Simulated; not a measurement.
# Pt2Nb5Zr, r2SCAN: a self-consistent calculation at fixed positions

Program: an electronic-structure code (development build), plane waves with its own PAW datasets. The cell is a crystal's, with a point defect. It was generated, and needn't be a real material.

## Input

Lengths are in Å, energies in eV and positions fractional. Keys for the starting density, mixing and convergence are left out.

```yaml
crystal:
  lattice:
    - [4.072257, 0.021928, -4.071723]
    - [0.015407, 4.061284, -0.006522]
    - [4.084406, 0.008885, 4.083872]
  atoms:
    - { symbol: Pt, position: [0.007, 0.93787, 0.042965] }
    - { symbol: Pt, position: [0.507682, 0.993113, 0.423552] }
    - { symbol: Nb, position: [0.236806, 0.39325, 0.728282] }
    - { symbol: Nb, position: [0.717126, 0.530196, 0.293072] }
    - { symbol: Nb, position: [0.960204, 0.039889, 0.475658] }
    - { symbol: Nb, position: [0.536631, 0.017601, 0.919529] }
    - { symbol: Zr, position: [0.257229, 0.509799, 0.208523] }
    - { symbol: Nb, position: [0.78128, 0.490033, 0.780484] }
kpoints:
  mp_grid: { grid: [3, 5, 3], shift: [0.0, 0.5, 0.0] }
magnetization:
  spin_polarized: false
scf:
  occupations: { method: fermi_dirac }
  lower_state_search: "off"
hamiltonian:
  pseudopotentials: { kind: paw }
  xc: r2scan
basis:
  ecutwfc: 500
```

## Result

- Free energy: -52085.6771 eV per cell, -6510.7096 eV per atom (its zero depends on the PAW datasets)
- Energy extrapolated to zero smearing: -52085.5567 eV per cell
- Valence electrons: 113
- k-points at the start of the run: 23
- Spin: not polarised

Electrons near each atom are the smooth valence density's integral over a sphere (radii in Å: Pt 1.40, Nb 1.40, Zr 1.40). The spheres may overlap, only waves up to 11 Å⁻¹ are summed, and the values aren't ionic charges.

| Atom | Electrons |
|---|---|
| Pt 1 | 17.40 |
| Pt 2 | 17.48 |
| Nb 3 | 11.61 |
| Nb 4 | 11.89 |
| Nb 5 | 11.75 |
| Nb 6 | 11.66 |
| Zr 7 | 10.45 |
| Nb 8 | 11.72 |

Long-wave Fourier components of the smooth valence density, as its integral over the cell times exp(-iG·r), in electrons:

| h k l | d, Å | Re | Im |
|---|---|---|---|
| 0 0 1 | 5.776 | 0.21 | -6.32 |
| 1 0 0 | 5.758 | 0.32 | 5.82 |
| 1 0 1 | 4.078 | 9.91 | -1.45 |
| 1 0 -1 | 4.078 | 8.99 | -4.75 |
| 0 1 0 | 4.061 | 10.9 | -1.51 |
| 1 1 0 | 3.331 | -5.68 | 3.65 |
| 0 1 1 | 3.327 | 7.59 | -0.30 |
| 0 1 -1 | 3.317 | -9.49 | 10.9 |
| 1 -1 0 | 3.307 | 3.13 | -0.76 |
| 1 1 1 | 2.889 | 8.34 | -1.00 |
| 0 0 2 | 2.888 | 1.85 | 12.0 |
| 1 1 -1 | 2.882 | 6.86 | 14.4 |
| 2 0 0 | 2.879 | 8.36 | -2.39 |
| 1 -1 -1 | 2.873 | 5.75 | -4.33 |

This state isn't known to be the ground state.
